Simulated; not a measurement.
# Sn2Co2S8Cu4, a composed functional: a self-consistent calculation at fixed positions

Program: an electronic-structure code (development build), plane waves with its own PAW datasets. The cell is a slab in vacuum. It was generated, and needn't be a real material.

## Input

Lengths are in Å, energies in eV and positions fractional. Keys for the starting density, mixing and convergence are left out.

```yaml
crystal:
  lattice:
    - [5.47074, 0.0, 0.0]
    - [2.587431, -6.090534, 0.0]
    - [0.0, 0.0, 20.356611]
  atoms:
    - { symbol: Sn, position: [0.69806, 0.617378, 0.234476] }
    - { symbol: Sn, position: [0.914695, 0.226723, 0.48759] }
    - { symbol: Co, position: [0.081742, 0.826135, 0.110338] }
    - { symbol: Co, position: [0.312549, 0.428195, 0.364842] }
    - { symbol: S, position: [0.267202, 0.937783, 0.206023] }
    - { symbol: S, position: [0.497692, 0.532681, 0.456425] }
    - { symbol: S, position: [0.384247, 0.714879, 0.016313] }
    - { symbol: S, position: [0.593791, 0.310914, 0.270288] }
    - { symbol: S, position: [0.696821, 0.128625, 0.080124] }
    - { symbol: S, position: [0.890643, 0.736027, 0.334379] }
    - { symbol: S, position: [0.011156, 0.511002, 0.138132] }
    - { symbol: S, position: [0.225394, 0.123686, 0.395276] }
    - { symbol: Cu, position: [0.806008, 0.43249, 0.046551] }
    - { symbol: Cu, position: [0.987499, 0.028877, 0.300833] }
    - { symbol: Cu, position: [0.397989, 0.231707, 0.174329] }
    - { symbol: Cu, position: [0.606825, 0.829326, 0.427427] }
kpoints:
  mp_grid: { grid: [4, 3, 1], shift: [0.5, 0.0, 0.0] }
magnetization:
  spin_polarized: false
scf:
  occupations: { method: gaussian, width: 0.0788 }
  lower_state_search: "off"
hamiltonian:
  pseudopotentials: { kind: paw }
  xc: { exchange: { rpw86: 0.45, b88: 0.55 }, correlation: pbe }
basis:
  ecutwfc: 420
```

## Result

- Free energy: -56252.5108 eV per cell, -3515.7819 eV per atom (its zero depends on the PAW datasets)
- Energy extrapolated to zero smearing: -56252.4714 eV per cell
- Valence electrons: 186
- k-points at the start of the run: 6
- Spin: not polarised

Electrons near each atom are the smooth valence density's integral over a sphere (radii in Å: Sn 1.40, Co 1.39, S 1.32, Cu 1.40). The spheres may overlap, only waves up to 11 Å⁻¹ are summed, and the values aren't ionic charges.

| Atom | Electrons |
|---|---|
| Sn 1 | 12.23 |
| Sn 2 | 12.15 |
| Co 3 | 16.31 |
| Co 4 | 16.37 |
| S 5 | 5.30 |
| S 6 | 5.31 |
| S 7 | 5.03 |
| S 8 | 5.39 |
| S 9 | 5.15 |
| S 10 | 5.32 |
| S 11 | 5.35 |
| S 12 | 5.38 |
| Cu 13 | 18.26 |
| Cu 14 | 18.52 |
| Cu 15 | 18.48 |
| Cu 16 | 18.40 |

Long-wave Fourier components of the smooth valence density, as its integral over the cell times exp(-iG·r), in electrons:

| h k l | d, Å | Re | Im |
|---|---|---|---|
| 0 0 1 | 20.357 | -4.28 | -116 |
| 0 0 2 | 10.178 | 3.07 | 0.42 |
| 0 0 3 | 6.785 | -2.59 | -41.9 |
| 0 1 0 | 6.090 | -3.70 | -7.76 |
| 0 1 1 | 5.835 | -17.1 | -1.72 |
| 0 1 -1 | 5.835 | -8.23 | 5.59 |
| 0 1 2 | 5.226 | -19.1 | 8.54 |
| 0 1 -2 | 5.226 | -7.35 | -1.19 |
| 0 0 4 | 5.089 | -6.39 | -1.23 |
| 1 0 0 | 5.035 | 4.04 | 9.82 |
| 1 1 0 | 4.945 | 10.0 | -9.42 |
| 1 0 1 | 4.888 | 7.13 | -0.64 |
| 1 0 -1 | 4.888 | 13.9 | 2.19 |
| 1 1 1 | 4.805 | 17.2 | -0.61 |

This state isn't known to be the ground state.
